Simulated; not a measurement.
# Au2As4Ce2, r2SCAN: a self-consistent calculation at fixed positions

Program: an electronic-structure code (development build), plane waves with its own PAW datasets. The cell is a known structure type with other elements put in, then strained and with its atoms displaced. It was generated, and needn't be a real material.

## Input

Lengths are in Å, energies in eV and positions fractional. Keys for the starting density, mixing and convergence are left out.

```yaml
crystal:
  lattice:
    - [4.007837, -0.020671, 0.024738]
    - [-0.020671, 3.931498, -0.024827]
    - [0.063858, -0.064088, 10.212395]
  atoms:
    - { symbol: Au, position: [0.764307, 0.27345, 0.008981] }
    - { symbol: Au, position: [0.25931, 0.769133, 0.999497] }
    - { symbol: As, position: [0.247017, 0.24734, 0.168234] }
    - { symbol: As, position: [0.742215, 0.76649, 0.826536] }
    - { symbol: Ce, position: [0.286698, 0.253018, 0.721093] }
    - { symbol: Ce, position: [0.75793, 0.75157, 0.271969] }
    - { symbol: As, position: [0.726752, 0.211202, 0.505151] }
    - { symbol: As, position: [0.25675, 0.749024, 0.496409] }
kpoints:
  mp_grid: { grid: [5, 5, 2], shift: [0.0, 0.5, 0.0] }
magnetization:
  spin_polarized: false
scf:
  occupations: { method: fermi_dirac, width: 0.014 }
  lower_state_search: standard
hamiltonian:
  pseudopotentials: { kind: paw }
  xc: r2scan
basis:
  ecutwfc: 500
```

## Result

- Free energy: -58970.8366 eV per cell, -7371.3546 eV per atom (its zero depends on the PAW datasets)
- Energy extrapolated to zero smearing: -58970.8339 eV per cell
- Valence electrons: 122
- k-points at the start of the run: 26
- Spin: not polarised

Electrons near each atom are the smooth valence density's integral over a sphere (radii in Å: Au 1.40, As 1.40, Ce 1.40). The spheres may overlap, only waves up to 11 Å⁻¹ are summed, and the values aren't ionic charges.

| Atom | Electrons |
|---|---|
| Au 1 | 18.09 |
| Au 2 | 18.10 |
| As 3 | 14.41 |
| As 4 | 14.30 |
| Ce 5 | 9.38 |
| Ce 6 | 9.35 |
| As 7 | 14.14 |
| As 8 | 14.12 |

Long-wave Fourier components of the smooth valence density, as its integral over the cell times exp(-iG·r), in electrons:

| h k l | d, Å | Re | Im |
|---|---|---|---|
| 0 0 1 | 10.211 | 17.7 | -0.67 |
| 0 0 2 | 5.106 | 27.6 | -3.10 |
| 1 0 0 | 4.007 | -3.34 | 0.02 |
| 0 1 0 | 3.931 | 3.71 | 0.34 |
| 1 0 1 | 3.746 | -5.15 | -2.56 |
| 1 0 -1 | 3.715 | 10.5 | 2.50 |
| 0 1 -1 | 3.684 | 5.67 | -1.26 |
| 0 1 1 | 3.653 | -10.5 | 0.58 |
| 0 0 3 | 3.404 | -12.5 | -2.49 |
| 1 0 2 | 3.171 | -18.5 | -1.20 |
| 0 1 -2 | 3.134 | 24.4 | -1.09 |
| 1 0 -2 | 3.134 | 17.2 | -0.88 |
| 0 1 2 | 3.096 | -21.3 | 0.61 |
| 1 -1 0 | 2.821 | -14.3 | 0.56 |

This state isn't known to be the ground state.
